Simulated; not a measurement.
# SnPtCd, PBE: a self-consistent calculation at fixed positions

Program: an electronic-structure code (development build), plane waves with its own PAW datasets. The cell is a known structure type with other elements put in, then strained and with its atoms displaced. It was generated, and needn't be a real material.

## Input

Lengths are in Å, energies in eV and positions fractional. Keys for the starting density, mixing and convergence are left out.

```yaml
crystal:
  lattice:
    - [-0.066245, 3.382046, 3.391164]
    - [3.439302, -0.053243, 3.378162]
    - [3.403893, 3.333635, -0.017834]
  atoms:
    - { symbol: Sn, position: [0.018517, 0.03439, 0.982478] }
    - { symbol: Pt, position: [0.493279, 0.490026, 0.496416] }
    - { symbol: Cd, position: [0.216264, 0.248612, 0.277508] }
kpoints:
  mp_grid: { grid: [5, 5, 5], shift: [0.0, 0.5, 0.5] }
magnetization:
  spin_polarized: false
scf:
  occupations: { method: fermi_dirac }
  lower_state_search: "off"
hamiltonian:
  pseudopotentials: { kind: paw }
  xc: pbe
basis:
  ecutwfc: 420
```

## Result

- Free energy: -26800.9990 eV per cell, -8933.6663 eV per atom (its zero depends on the PAW datasets)
- Energy extrapolated to zero smearing: -26800.9735 eV per cell
- Valence electrons: 52
- k-points at the start of the run: 63
- Spin: not polarised

Electrons near each atom are the smooth valence density's integral over a sphere (radii in Å: Sn 1.40, Pt 1.40, Cd 1.40). The spheres may overlap, only waves up to 11 Å⁻¹ are summed, and the values aren't ionic charges.

| Atom | Electrons |
|---|---|
| Sn 1 | 12.08 |
| Pt 2 | 16.71 |
| Cd 3 | 18.79 |

Long-wave Fourier components of the smooth valence density, as its integral over the cell times exp(-iG·r), in electrons:

| h k l | d, Å | Re | Im |
|---|---|---|---|
| 1 0 0 | 3.986 | -0.25 | -17.0 |
| 0 1 0 | 3.967 | -3.55 | -18.6 |
| 0 0 1 | 3.913 | -6.21 | -14.5 |
| 1 1 1 | 3.885 | -4.35 | 11.6 |
| 0 1 1 | 3.454 | 6.71 | 2.50 |
| 1 1 0 | 3.393 | 6.27 | -4.80 |
| 1 0 1 | 3.383 | 6.43 | 0.16 |
| 1 -1 0 | 2.454 | 26.6 | 2.80 |
| 1 0 -1 | 2.432 | 25.6 | 2.97 |
| 1 2 1 | 2.410 | 25.5 | -0.51 |
| 0 1 -1 | 2.398 | 25.6 | 0.30 |
| 2 1 1 | 2.394 | 25.3 | 2.17 |
| 1 1 2 | 2.382 | 25.7 | -0.85 |
| 1 -1 -1 | 2.098 | -4.92 | 9.27 |

This state isn't known to be the ground state.
